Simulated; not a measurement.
# SnH4, r2SCAN: a self-consistent calculation at fixed positions

Program: an electronic-structure code (development build), plane waves with its own PAW datasets. The system is an isolated atom, molecule or cluster in a periodic box.

## Input

Lengths are in Å, energies in eV and positions fractional. Keys for the starting density, mixing and convergence are left out.

```yaml
crystal:
  lattice:
    - [10.179741, 0.0, 0.0]
    - [0.0, 10.080204, 0.0]
    - [0.0, 0.0, 10.175852]
  atoms:
    - { symbol: Sn, position: [0.466017356, 0.530475562, 0.506692025] }
    - { symbol: H, position: [0.630124238, 0.53528801, 0.446086778] }
    - { symbol: H, position: [0.442617974, 0.62647189, 0.629982872] }
    - { symbol: H, position: [0.427049101, 0.37352811, 0.547303777] }
    - { symbol: H, position: [0.369875762, 0.56946929, 0.370017128] }
kpoints:
  mp_grid: { grid: [1, 1, 1], shift: [0.0, 0.0, 0.0] }
magnetization:
  spin_polarized: false
scf:
  occupations: { method: fermi_dirac }
  lower_state_search: "off"
hamiltonian:
  pseudopotentials: { kind: paw }
  xc: r2scan
basis:
  ecutwfc: 500
```

## Result

- Free energy: -6100.8983 eV per cell, -1220.1797 eV per atom (its zero depends on the PAW datasets)
- Energy extrapolated to zero smearing: -6100.8983 eV per cell
- Valence electrons: 18
- k-points at the start of the run: 1
- Spin: not polarised

Electrons near each atom are the smooth valence density's integral over a sphere (radii in Å: Sn 1.40, H 0.66). The spheres may overlap, only waves up to 11 Å⁻¹ are summed, and the values aren't ionic charges.

| Atom | Electrons |
|---|---|
| Sn 1 | 12.62 |
| H 2 | 0.63 |
| H 3 | 0.71 |
| H 4 | 0.68 |
| H 5 | 0.65 |

Long-wave Fourier components of the smooth valence density, as its integral over the cell times exp(-iG·r), in electrons:

| h k l | d, Å | Re | Im |
|---|---|---|---|
| 1 0 0 | 10.180 | -16.0 | -3.56 |
| 0 0 1 | 10.176 | -16.3 | 0.47 |
| 0 1 0 | 10.080 | -16.1 | 3.12 |
| 1 0 1 | 7.197 | 14.8 | 2.36 |
| 1 0 -1 | 7.197 | 14.4 | 3.77 |
| 1 1 0 | 7.163 | 14.9 | 0.31 |
| 1 -1 0 | 7.163 | 13.8 | 5.79 |
| 0 1 1 | 7.161 | 14.7 | -2.83 |
| 0 1 -1 | 7.161 | 14.7 | -2.41 |
| 1 1 1 | 5.857 | -13.6 | 0.06 |
| 1 1 -1 | 5.857 | -13.6 | -0.70 |
| 1 -1 1 | 5.857 | -13.0 | -4.48 |
| 1 -1 -1 | 5.857 | -12.6 | -5.49 |
| 2 0 0 | 5.090 | 11.3 | 5.96 |

This state isn't known to be the ground state.
